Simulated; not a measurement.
# CsIn3Ga2S8, BLYP: a self-consistent calculation at fixed positions

Program: an electronic-structure code (development build), plane waves with its own PAW datasets. The cell is a known structure type with other elements put in, then strained and with its atoms displaced. It was generated, and needn't be a real material.

## Input

Lengths are in Å, energies in eV and positions fractional. Keys for the starting density, mixing and convergence are left out.

```yaml
crystal:
  lattice:
    - [4.00294, 6.903182, -0.092455]
    - [-3.919504, 6.855009, -0.062044]
    - [-0.02449, -0.071833, 6.272802]
  atoms:
    - { symbol: Cs, position: [0.008166, 0.007636, 0.508164] }
    - { symbol: In, position: [0.485718, 0.513359, 0.003566] }
    - { symbol: In, position: [0.994729, 0.480786, 0.999784] }
    - { symbol: In, position: [0.496393, 0.005489, 0.008879] }
    - { symbol: Ga, position: [0.66436, 0.677312, 0.605927] }
    - { symbol: Ga, position: [0.318992, 0.335781, 0.387117] }
    - { symbol: S, position: [0.68072, 0.650265, 0.241184] }
    - { symbol: S, position: [0.330048, 0.335055, 0.766687] }
    - { symbol: S, position: [0.838302, 0.343618, 0.765448] }
    - { symbol: S, position: [0.834419, 0.80686, 0.761269] }
    - { symbol: S, position: [0.359752, 0.811421, 0.769316] }
    - { symbol: S, position: [0.172622, 0.64987, 0.226628] }
    - { symbol: S, position: [0.636299, 0.181967, 0.237262] }
    - { symbol: S, position: [0.166782, 0.180561, 0.234334] }
kpoints:
  mp_grid: { grid: [3, 3, 3], shift: [0.5, 0.5, 0.5] }
magnetization:
  spin_polarized: false
scf:
  occupations: { method: fermi_dirac }
  lower_state_search: "off"
hamiltonian:
  pseudopotentials: { kind: paw }
  xc: blyp
basis:
  ecutwfc: 420
```

## Result

- Free energy: -37376.9632 eV per cell, -2669.7831 eV per atom (its zero depends on the PAW datasets)
- Energy extrapolated to zero smearing: -37376.9631 eV per cell
- Valence electrons: 122
- k-points at the start of the run: 14
- Spin: not polarised

Electrons near each atom are the smooth valence density's integral over a sphere (radii in Å: Cs 1.40, In 1.40, Ga 1.40, S 1.32). The spheres may overlap, only waves up to 11 Å⁻¹ are summed, and the values aren't ionic charges.

| Atom | Electrons |
|---|---|
| Cs 1 | 6.85 |
| In 2 | 11.36 |
| In 3 | 11.44 |
| In 4 | 11.32 |
| Ga 5 | 12.17 |
| Ga 6 | 12.13 |
| S 7 | 5.35 |
| S 8 | 5.33 |
| S 9 | 5.37 |
| S 10 | 5.33 |
| S 11 | 5.37 |
| S 12 | 5.33 |
| S 13 | 5.32 |
| S 14 | 5.40 |

Long-wave Fourier components of the smooth valence density, as its integral over the cell times exp(-iG·r), in electrons:

| h k l | d, Å | Re | Im |
|---|---|---|---|
| 1 0 0 | 6.901 | -16.2 | -1.90 |
| 1 1 0 | 6.877 | -19.6 | -2.53 |
| 0 1 0 | 6.829 | -18.9 | -0.83 |
| 0 0 1 | 6.271 | 12.4 | -0.84 |
| 1 1 -1 | 4.687 | -18.7 | -1.07 |
| 1 0 -1 | 4.683 | 5.19 | -1.77 |
| 0 1 -1 | 4.630 | 5.80 | -1.59 |
| 0 1 1 | 4.608 | -21.3 | -0.43 |
| 1 0 1 | 4.600 | -20.4 | -0.20 |
| 1 1 1 | 4.583 | 6.58 | 0.37 |
| 2 1 0 | 3.989 | 16.2 | -3.04 |
| 1 -1 0 | 3.961 | 16.0 | 3.31 |
| 1 2 0 | 3.948 | 15.7 | 2.59 |
| 2 0 0 | 3.450 | 6.42 | 1.39 |

This state isn't known to be the ground state.
